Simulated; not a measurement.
# Co4La2, a composed functional: a self-consistent calculation at fixed positions

Program: an electronic-structure code (development build), plane waves with its own PAW datasets. The cell is a known structure type with other elements put in, at an estimated volume. It was generated, and needn't be a real material.

## Input

Lengths are in Å, energies in eV and positions fractional. Keys for the starting density, mixing and convergence are left out.

```yaml
crystal:
  lattice:
    - [0.0, 3.683908, 3.683908]
    - [3.683908, 0.0, 3.683908]
    - [3.683908, 3.683908, 0.0]
  atoms:
    - { symbol: Co, position: [0.625, 0.625, 0.625] }
    - { symbol: Co, position: [0.125, 0.625, 0.625] }
    - { symbol: Co, position: [0.625, 0.625, 0.125] }
    - { symbol: Co, position: [0.625, 0.125, 0.625] }
    - { symbol: La, position: [0.0, 0.0, 0.0] }
    - { symbol: La, position: [0.25, 0.25, 0.25] }
kpoints:
  mp_grid: { grid: [3, 3, 3], shift: [0, 0, 0] }
magnetization:
  spin_polarized: false
scf:
  occupations: { method: fermi_dirac }
hamiltonian:
  pseudopotentials: { kind: paw }
  xc:
    exchange: pbe
    correlation: pbe
    exx: { coeff: 0.293, omega: 0.33 }
basis:
  ecutwfc: 420
```

## Result

The hybrid ran on the mesh above. Its free energy and density were then corrected to a 4×4×4 mesh, by adding the change that a PBE run showed between the two meshes.

- Free energy: -33002.1510 eV per cell, -5500.3585 eV per atom (its zero depends on the PAW datasets)
- Valence electrons: 90
- k-points at the start of the run: 4
- Spin: not polarised

Electrons near each atom are the smooth valence density's integral over a sphere (radii in Å: Co 1.39, La 1.40). The spheres may overlap, only waves up to 11 Å⁻¹ are summed, and the values aren't ionic charges.

| Atom | Electrons |
|---|---|
| Co 1 | 16.71 |
| Co 2 | 16.71 |
| Co 3 | 16.71 |
| Co 4 | 16.71 |
| La 5 | 8.43 |
| La 6 | 8.43 |

Long-wave Fourier components of the smooth valence density, as its integral over the cell times exp(-iG·r), in electrons:

| h k l | d, Å | Re | Im |
|---|---|---|---|
| 0 0 1 | 4.254 | -14.2 | 14.2 |
| 0 1 0 | 4.254 | -14.2 | 14.2 |
| 1 0 0 | 4.254 | -14.2 | 14.2 |
| 1 1 1 | 4.254 | -14.2 | -14.2 |
| 0 1 -1 | 2.605 | 5.93 | 0.00 |
| 1 0 -1 | 2.605 | 5.93 | 0.00 |
| 1 1 2 | 2.605 | 5.93 | 0.00 |
| 1 -1 0 | 2.605 | 5.93 | 0.00 |
| 1 2 1 | 2.605 | 5.93 | 0.00 |
| 2 1 1 | 2.605 | 5.93 | 0.00 |
| 0 1 2 | 2.221 | 16.8 | 16.8 |
| 0 2 1 | 2.221 | 16.8 | 16.8 |
| 1 0 2 | 2.221 | 16.8 | 16.8 |
| 1 1 -1 | 2.221 | 16.8 | -16.8 |

This state isn't known to be the ground state.
